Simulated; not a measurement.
# Cl4V2, a composed functional: a self-consistent calculation at fixed positions

Program: an electronic-structure code (development build), plane waves with its own PAW datasets. The cell is a known structure type with other elements put in, then strained and with its atoms displaced. It was generated, and needn't be a real material.

## Input

Lengths are in Å, energies in eV and positions fractional. Keys for the starting density, mixing and convergence are left out.

```yaml
crystal:
  lattice:
    - [0.030471, -0.029905, 5.348242]
    - [5.560953, -0.083511, 0.030809]
    - [2.687759, 4.815292, -2.686771]
  atoms:
    - { symbol: Cl, position: [0.097559, 0.063319, 0.224388] }
    - { symbol: Cl, position: [0.858388, 0.921449, 0.735261] }
    - { symbol: Cl, position: [0.400766, 0.326308, 0.786647] }
    - { symbol: Cl, position: [0.587799, 0.680421, 0.263724] }
    - { symbol: V, position: [0.247476, 0.001939, 0.002344] }
    - { symbol: V, position: [0.72609, 0.022572, 0.960998] }
kpoints:
  mp_grid: { grid: [4, 4, 4], shift: [0.0, 0.0, 0.5] }
magnetization:
  spin_polarized: false
scf:
  occupations: { method: fermi_dirac }
  lower_state_search: "off"
hamiltonian:
  pseudopotentials: { kind: paw }
  xc: { exchange: { slater: 0.3, b88: 0.7 }, correlation: pbesol }
basis:
  ecutwfc: 420
```

## Result

- Free energy: -10073.5505 eV per cell, -1678.9251 eV per atom (its zero depends on the PAW datasets)
- Energy extrapolated to zero smearing: -10073.4642 eV per cell
- Valence electrons: 54
- k-points at the start of the run: 32
- Spin: not polarised

Electrons near each atom are the smooth valence density's integral over a sphere (radii in Å: Cl 1.28, V 1.40). The spheres may overlap, only waves up to 11 Å⁻¹ are summed, and the values aren't ionic charges.

| Atom | Electrons |
|---|---|
| Cl 1 | 6.66 |
| Cl 2 | 6.45 |
| Cl 3 | 6.61 |
| Cl 4 | 6.43 |
| V 5 | 13.50 |
| V 6 | 13.53 |

Long-wave Fourier components of the smooth valence density, as the integral over the cell of the density times exp(-iG·r), in electrons:

| h k l | d, Å | Re | Im |
|---|---|---|---|
| 0 1 0 | 4.886 | 26.3 | -1.08 |
| 0 0 1 | 4.840 | 22.3 | 2.35 |
| 0 1 1 | 4.757 | 26.1 | -1.53 |
| 1 0 -1 | 4.703 | 2.43 | -1.22 |
| 1 0 0 | 4.659 | -2.53 | 0.64 |
| 1 1 0 | 3.875 | 2.08 | 0.59 |
| 1 -1 -1 | 3.833 | -0.91 | -0.95 |
| 1 1 -1 | 3.070 | 15.9 | 1.37 |
| 1 -1 0 | 3.025 | 10.5 | 0.59 |
| 1 -1 -2 | 2.986 | -10.2 | -1.38 |
| 1 1 1 | 2.982 | -15.0 | -1.25 |
| 0 1 -1 | 2.829 | 12.6 | -4.10 |
| 0 2 1 | 2.779 | 6.42 | -0.68 |
| 1 0 -2 | 2.776 | 3.17 | 1.65 |

This state isn't known to be the ground state.
